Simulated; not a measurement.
# As4Pa2, PBE with spin-orbit coupling: a self-consistent calculation at fixed positions

Program: an electronic-structure code (development build), plane waves with its own PAW datasets. The cell is strained, with displaced atoms. It was generated, and needn't be a real material.

## Input

Lengths are in Å, energies in eV and positions fractional. Keys for the starting density, mixing and convergence are left out.

```yaml
crystal:
  lattice:
    - [3.974909, 0.016694, 0.06948]
    - [0.016694, 4.244931, -0.008697]
    - [0.142305, -0.017814, 8.135118]
  atoms:
    - { symbol: As, position: [0.004469, 0.499256, 0.326593] }
    - { symbol: As, position: [0.49142, 0.99273, 0.669778] }
    - { symbol: As, position: [0.998112, 0.011393, 0.000138] }
    - { symbol: As, position: [0.506766, 0.503325, 0.999141] }
    - { symbol: Pa, position: [0.014217, 0.50337, 0.737813] }
    - { symbol: Pa, position: [0.518325, 0.01239, 0.265875] }
kpoints:
  mp_grid: { grid: [5, 4, 3], shift: [0.0, 0.0, 0.0] }
magnetization:
  noncollinear: true
  spin_orbit: true
scf:
  occupations: { method: fermi_dirac }
hamiltonian:
  pseudopotentials: { kind: paw_fr }
  xc: pbe
basis:
  ecutwfc: 420
```

## Result

- Free energy: -46883.5487 eV per cell, -7813.9248 eV per atom (its zero depends on the PAW datasets)
- Energy extrapolated to zero smearing: -46883.4539 eV per cell
- Valence electrons: 86
- k-points at the start of the run: 31
- Spin: spinor wavefunctions, with every site's spin moment under 0.01 μB

Electrons near each atom are the smooth valence density's integral over a sphere (radii in Å: As 1.40, Pa 1.40). The spheres may overlap, only waves up to 11 Å⁻¹ are summed, and the values aren't ionic charges.

| Atom | Electrons |
|---|---|
| As 1 | 14.17 |
| As 2 | 14.17 |
| As 3 | 14.13 |
| As 4 | 14.12 |
| Pa 5 | 9.67 |
| Pa 6 | 9.67 |

Long-wave Fourier components of the smooth valence density, as its integral over the cell times exp(-iG·r), in electrons:

| h k l | d, Å | Re | Im |
|---|---|---|---|
| 0 0 1 | 8.131 | 12.9 | -0.07 |
| 0 1 0 | 4.245 | -0.06 | -0.54 |
| 0 0 2 | 4.066 | -3.66 | 0.14 |
| 1 0 0 | 3.973 | 0.04 | -0.13 |
| 0 1 -1 | 3.770 | 0.77 | -7.90 |
| 0 1 1 | 3.756 | -1.58 | 6.38 |
| 1 0 1 | 3.620 | 1.92 | -6.54 |
| 1 0 -1 | 3.521 | -1.13 | 8.77 |
| 0 1 -2 | 2.943 | -0.10 | 14.9 |
| 0 1 2 | 2.930 | 0.92 | -15.8 |
| 1 1 0 | 2.913 | -8.66 | -0.62 |
| 1 0 2 | 2.893 | -0.79 | 15.7 |
| 1 -1 0 | 2.889 | -8.65 | 1.31 |
| 1 0 -2 | 2.793 | -0.04 | -13.7 |

This state isn't known to be the ground state.
